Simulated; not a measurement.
# InNi, r2SCAN: a self-consistent calculation at fixed positions

Program: an electronic-structure code (development build), plane waves with its own PAW datasets. The cell is a crystal's, with a point defect. It was generated, and needn't be a real material.

## Input

Lengths are in Å, energies in eV and positions fractional. Keys for the starting density, mixing and convergence are left out.

```yaml
crystal:
  lattice:
    - [-0.020576, 2.848507, 2.901099]
    - [2.678333, 0.053152, 2.827371]
    - [2.832995, 2.929441, -0.10151]
  atoms:
    - { symbol: In, position: [0.472234, 0.468389, 0.541181] }
    - { symbol: Ni, position: [0.062514, 0.978862, 0.94854] }
kpoints:
  mp_grid: { grid: [6, 6, 5], shift: [0.5, 0.0, 0.0] }
magnetization:
  spin_polarized: false
scf:
  occupations: { method: fermi_dirac }
  lower_state_search: "off"
hamiltonian:
  pseudopotentials: { kind: paw }
  xc: r2scan
basis:
  ecutwfc: 500
```

## Result

- Free energy: -11455.9783 eV per cell, -5727.9891 eV per atom (its zero depends on the PAW datasets)
- Energy extrapolated to zero smearing: -11455.9552 eV per cell
- Valence electrons: 31
- k-points at the start of the run: 90
- Spin: not polarised

Electrons near each atom are the smooth valence density's integral over a sphere (radii in Å: In 1.40, Ni 1.38). The spheres may overlap, only waves up to 11 Å⁻¹ are summed, and the values aren't ionic charges.

| Atom | Electrons |
|---|---|
| In 1 | 11.38 |
| Ni 2 | 17.28 |

Long-wave Fourier components of the smooth valence density, as the integral over the cell of the density times exp(-iG·r), in electrons:

| h k l | d, Å | Re | Im |
|---|---|---|---|
| 0 0 1 | 3.417 | 5.59 | 6.80 |
| 1 0 0 | 3.288 | 5.10 | -6.92 |
| 1 1 1 | 3.259 | 6.12 | -0.02 |
| 0 1 0 | 3.174 | 6.12 | 0.29 |
| 1 1 0 | 2.911 | 19.8 | -0.82 |
| 1 0 1 | 2.860 | 20.4 | -1.52 |
| 0 1 1 | 2.760 | 18.6 | 5.36 |
| 1 0 -1 | 2.067 | 12.7 | -5.04 |
| 0 1 -1 | 2.047 | 15.0 | 0.13 |
| 1 1 2 | 2.034 | 14.7 | 3.35 |
| 2 1 1 | 2.033 | 14.8 | -2.08 |
| 1 2 1 | 1.944 | 14.5 | 3.42 |
| 1 -1 0 | 1.941 | 13.5 | -5.29 |
| 1 1 -1 | 1.787 | 4.74 | -7.63 |

This state isn't known to be the ground state. Spin polarisation was switched off, and a magnetic state may lie much lower.
